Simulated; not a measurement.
# Ta3ZnN, PBE: a self-consistent calculation at fixed positions

Program: an electronic-structure code (development build), plane waves with its own PAW datasets. The cell is a known structure type with other elements put in, then strained and with its atoms displaced. It was generated, and needn't be a real material.

## Input

Lengths are in Å, energies in eV and positions fractional. Keys for the starting density, mixing and convergence are left out.

```yaml
crystal:
  lattice:
    - [3.999002, 0.005776, 0.028743]
    - [0.005776, 4.010031, -0.063682]
    - [0.028743, -0.063682, 3.978916]
  atoms:
    - { symbol: Ta, position: [0.009046, 0.486523, 0.497563] }
    - { symbol: Ta, position: [0.482201, 0.994992, 0.480699] }
    - { symbol: Ta, position: [0.51515, 0.481703, 0.983384] }
    - { symbol: Zn, position: [0.994784, 0.977734, 0.997705] }
    - { symbol: "N", position: [0.496992, 0.52621, 0.49849] }
kpoints:
  mp_grid: { grid: [5, 5, 5], shift: [0.0, 0.0, 0.5] }
magnetization:
  spin_polarized: false
scf:
  occupations: { method: fermi_dirac, width: 0.0406 }
  lower_state_search: "off"
hamiltonian:
  pseudopotentials: { kind: paw }
  xc: pbe
basis:
  ecutwfc: 420
```

## Result

- Free energy: -33499.0694 eV per cell, -6699.8139 eV per atom (its zero depends on the PAW datasets)
- Energy extrapolated to zero smearing: -33499.0565 eV per cell
- Valence electrons: 56
- k-points at the start of the run: 63
- Spin: not polarised

Electrons near each atom are the smooth valence density's integral over a sphere (radii in Å: Ta 1.40, Zn 1.40, N 1.02). The spheres may overlap, only waves up to 11 Å⁻¹ are summed, and the values aren't ionic charges.

| Atom | Electrons |
|---|---|
| Ta 1 | 11.98 |
| Ta 2 | 12.04 |
| Ta 3 | 12.00 |
| Zn 4 | 11.77 |
| N 5 | 5.68 |

Long-wave Fourier components of the smooth valence density, as its integral over the cell times exp(-iG·r), in electrons:

| h k l | d, Å | Re | Im |
|---|---|---|---|
| 0 1 0 | 4.008 | -2.97 | 0.50 |
| 1 0 0 | 3.999 | -2.94 | -0.41 |
| 0 0 1 | 3.977 | -2.97 | -0.18 |
| 0 1 -1 | 2.869 | 5.07 | 1.41 |
| 1 0 1 | 2.841 | 5.02 | 2.13 |
| 1 1 0 | 2.836 | 5.12 | -0.01 |
| 1 -1 0 | 2.826 | 5.07 | -1.20 |
| 1 0 -1 | 2.800 | 5.37 | 1.79 |
| 0 1 1 | 2.779 | 5.31 | -0.90 |
| 1 -1 1 | 2.340 | 18.3 | -1.33 |
| 1 1 -1 | 2.322 | 18.1 | 1.32 |
| 1 1 1 | 2.296 | 17.6 | 3.61 |
| 1 -1 -1 | 2.269 | 17.3 | -3.54 |
| 0 2 0 | 2.004 | 18.4 | 2.64 |

This state isn't known to be the ground state.
